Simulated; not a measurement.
# Zn2P2Ca, r2SCAN: a self-consistent calculation at fixed positions

Program: an electronic-structure code (development build), plane waves with its own PAW datasets. The cell is disordered. It was generated, and needn't be a real material.

## Input

Lengths are in Å, energies in eV and positions fractional. Keys for the starting density, mixing and convergence are left out.

```yaml
crystal:
  lattice:
    - [5.318419, -0.294544, 0.63343]
    - [0.959939, 4.158542, -0.677763]
    - [0.158401, -0.087009, 4.646109]
  atoms:
    - { symbol: Zn, position: [0.111631, 0.280713, 0.363949] }
    - { symbol: Zn, position: [0.026271, 0.991683, 0.843053] }
    - { symbol: P, position: [0.773282, 0.52914, 0.828446] }
    - { symbol: P, position: [0.32244, 0.472772, 0.829069] }
    - { symbol: Ca, position: [0.627672, 0.922967, 0.413748] }
kpoints:
  mp_grid: { grid: [4, 4, 4], shift: [0.5, 0.5, 0.0] }
magnetization:
  spin_polarized: false
scf:
  occupations: { method: fermi_dirac, width: 0.0666 }
  lower_state_search: "off"
hamiltonian:
  pseudopotentials: { kind: paw }
  xc: r2scan
basis:
  ecutwfc: 500
```

## Result

- Free energy: -9992.4771 eV per cell, -1998.4954 eV per atom (its zero depends on the PAW datasets)
- Energy extrapolated to zero smearing: -9992.4697 eV per cell
- Valence electrons: 44
- k-points at the start of the run: 32
- Spin: not polarised

Electrons near each atom are the smooth valence density's integral over a sphere (radii in Å: Zn 1.40, P 1.39, Ca 1.40). The spheres may overlap, only waves up to 11 Å⁻¹ are summed, and the values aren't ionic charges.

| Atom | Electrons |
|---|---|
| Zn 1 | 11.19 |
| Zn 2 | 11.25 |
| P 3 | 4.52 |
| P 4 | 4.37 |
| Ca 5 | 8.44 |

Long-wave Fourier components of the smooth valence density, as its integral over the cell times exp(-iG·r), in electrons:

| h k l | d, Å | Re | Im |
|---|---|---|---|
| 1 0 0 | 5.215 | 11.8 | -2.56 |
| 0 0 1 | 4.507 | -4.25 | 2.63 |
| 0 1 0 | 4.192 | 8.30 | -5.80 |
| 1 0 1 | 3.767 | 2.87 | 3.09 |
| 1 1 0 | 3.597 | -4.18 | -4.84 |
| 0 1 -1 | 3.419 | 4.92 | 1.63 |
| 1 0 -1 | 3.139 | 4.65 | -4.19 |
| 1 -1 0 | 3.014 | 12.0 | 10.5 |
| 1 1 -1 | 2.869 | 15.4 | -12.7 |
| 1 -1 1 | 2.849 | 13.3 | -4.97 |
| 0 1 1 | 2.809 | -5.02 | 6.34 |
| 1 1 1 | 2.757 | 10.4 | 15.2 |
| 2 0 0 | 2.608 | 6.35 | -13.6 |
| 2 0 1 | 2.460 | -4.56 | 11.6 |

This state isn't known to be the ground state.
